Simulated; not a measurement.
# Os2Cr5, r2SCAN: a self-consistent calculation at fixed positions

Program: an electronic-structure code (development build), plane waves with its own PAW datasets. The cell is a crystal's, with a point defect. It was generated, and needn't be a real material.

## Input

Lengths are in Å, energies in eV and positions fractional. Keys for the starting density, mixing and convergence are left out.

```yaml
crystal:
  lattice:
    - [4.656062, -0.061691, -0.082048]
    - [-0.061691, 4.891553, -0.014987]
    - [-0.082048, -0.014987, 4.551553]
  atoms:
    - { symbol: Os, position: [0.001648, 0.991907, 0.999497] }
    - { symbol: Os, position: [0.486727, 0.494904, 0.496291] }
    - { symbol: Cr, position: [0.247657, 0.009401, 0.50209] }
    - { symbol: Cr, position: [0.495972, 0.742617, 0.988792] }
    - { symbol: Cr, position: [0.751587, 0.000503, 0.500434] }
    - { symbol: Cr, position: [0.506445, 0.241068, 0.009845] }
    - { symbol: Cr, position: [0.005925, 0.499984, 0.7508] }
kpoints:
  mp_grid: { grid: [4, 4, 4], shift: [0.0, 0.0, 0.0] }
magnetization:
  spin_polarized: false
scf:
  occupations: { method: tetrahedron }
  lower_state_search: "off"
hamiltonian:
  pseudopotentials: { kind: paw }
  xc: r2scan
basis:
  ecutwfc: 500
```

## Result

- Free energy: -39704.1047 eV per cell, -5672.0150 eV per atom (its zero depends on the PAW datasets)
- Valence electrons: 102
- k-points at the start of the run: 36
- Spin: not polarised

Electrons near each atom are the smooth valence density's integral over a sphere (radii in Å: Os 1.40, Cr 1.40). The spheres may overlap, only waves up to 11 Å⁻¹ are summed, and the values aren't ionic charges.

| Atom | Electrons |
|---|---|
| Os 1 | 15.02 |
| Os 2 | 14.95 |
| Cr 3 | 13.82 |
| Cr 4 | 13.71 |
| Cr 5 | 13.77 |
| Cr 6 | 13.70 |
| Cr 7 | 13.32 |

Long-wave Fourier components of the smooth valence density, as its integral over the cell times exp(-iG·r), in electrons:

| h k l | d, Å | Re | Im |
|---|---|---|---|
| 0 1 0 | 4.890 | 11.9 | -0.50 |
| 1 0 0 | 4.653 | -11.3 | -1.42 |
| 0 0 1 | 4.549 | 0.01 | 11.5 |
| 1 -1 0 | 3.416 | 10.4 | 0.35 |
| 0 1 -1 | 3.343 | 1.42 | 11.1 |
| 1 1 0 | 3.328 | 10.2 | 1.97 |
| 0 1 1 | 3.319 | -1.30 | -8.09 |
| 1 0 -1 | 3.312 | -0.72 | -9.19 |
| 1 0 1 | 3.196 | 0.09 | 10.7 |
| 1 -1 -1 | 2.760 | -0.02 | 7.89 |
| 1 1 -1 | 2.726 | -0.16 | 8.14 |
| 1 -1 1 | 2.704 | -2.78 | -9.52 |
| 1 1 1 | 2.648 | 1.64 | -9.07 |
| 0 2 0 | 2.445 | 22.1 | -1.48 |

This state isn't known to be the ground state.
